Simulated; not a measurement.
# CrF6K2Na, a composed functional: a self-consistent calculation at fixed positions

Program: an electronic-structure code (development build), plane waves with its own PAW datasets. The cell is strained, with displaced atoms. It was generated, and needn't be a real material.

## Input

Lengths are in Å, energies in eV and positions fractional. Keys for the starting density, mixing and convergence are left out.

```yaml
crystal:
  lattice:
    - [-0.035834, 4.123785, 4.152882]
    - [4.256772, -0.067319, 4.184367]
    - [4.198763, 4.09726, -0.009309]
  atoms:
    - { symbol: Cr, position: [0.018364, 0.939624, 0.984475] }
    - { symbol: F, position: [0.766396, 0.179627, 0.276193] }
    - { symbol: F, position: [0.246818, 0.780458, 0.171186] }
    - { symbol: F, position: [0.257922, 0.770866, 0.773873] }
    - { symbol: F, position: [0.787227, 0.272524, 0.788456] }
    - { symbol: F, position: [0.169917, 0.286329, 0.812695] }
    - { symbol: F, position: [0.76103, 0.711245, 0.30273] }
    - { symbol: K, position: [0.27741, 0.273877, 0.275304] }
    - { symbol: K, position: [0.760359, 0.714166, 0.8155] }
    - { symbol: Na, position: [0.550631, 0.467547, 0.435265] }
kpoints:
  mp_grid: { grid: [4, 4, 4], shift: [0.5, 0.0, 0.0] }
magnetization:
  spin_polarized: false
scf:
  occupations: { method: cold, width: 0.0251 }
  lower_state_search: "off"
hamiltonian:
  pseudopotentials: { kind: paw }
  xc: { exchange: { b88: 0.88, rpbe: 0.12 }, correlation: pbe }
basis:
  ecutwfc: 420
```

## Result

- Free energy: -12822.0864 eV per cell, -1282.2086 eV per atom (its zero depends on the PAW datasets)
- Energy extrapolated to zero smearing: -12822.0856 eV per cell
- Valence electrons: 83
- k-points at the start of the run: 32
- Spin: not polarised

Electrons near each atom are the smooth valence density's integral over a sphere (radii in Å: Cr 1.40, F 0.96, K 1.40, Na 1.40). The spheres may overlap, only waves up to 11 Å⁻¹ are summed, and the values aren't ionic charges.

| Atom | Electrons |
|---|---|
| Cr 1 | 14.92 |
| F 2 | 6.73 |
| F 3 | 6.79 |
| F 4 | 6.83 |
| F 5 | 6.71 |
| F 6 | 6.68 |
| F 7 | 6.71 |
| K 8 | 7.83 |
| K 9 | 7.86 |
| Na 10 | 8.77 |

Long-wave Fourier components of the smooth valence density, as its integral over the cell times exp(-iG·r), in electrons:

| h k l | d, Å | Re | Im |
|---|---|---|---|
| 0 1 0 | 4.895 | 1.44 | 2.87 |
| 1 0 0 | 4.846 | 8.95 | 1.94 |
| 0 0 1 | 4.806 | 10.9 | -2.02 |
| 1 1 1 | 4.791 | 14.1 | -0.04 |
| 0 1 1 | 4.245 | 14.6 | 7.74 |
| 1 1 0 | 4.173 | 17.3 | -2.16 |
| 1 0 1 | 4.143 | 19.8 | 0.55 |
| 1 -1 0 | 2.999 | 12.1 | -5.53 |
| 1 2 1 | 2.983 | 11.1 | 3.91 |
| 1 0 -1 | 2.968 | 14.3 | -13.8 |
| 0 1 -1 | 2.955 | 14.6 | 6.54 |
| 1 1 2 | 2.932 | 13.1 | -0.33 |
| 2 1 1 | 2.926 | 15.4 | -2.68 |
| 0 2 1 | 2.572 | -9.76 | 2.90 |

This state isn't known to be the ground state.
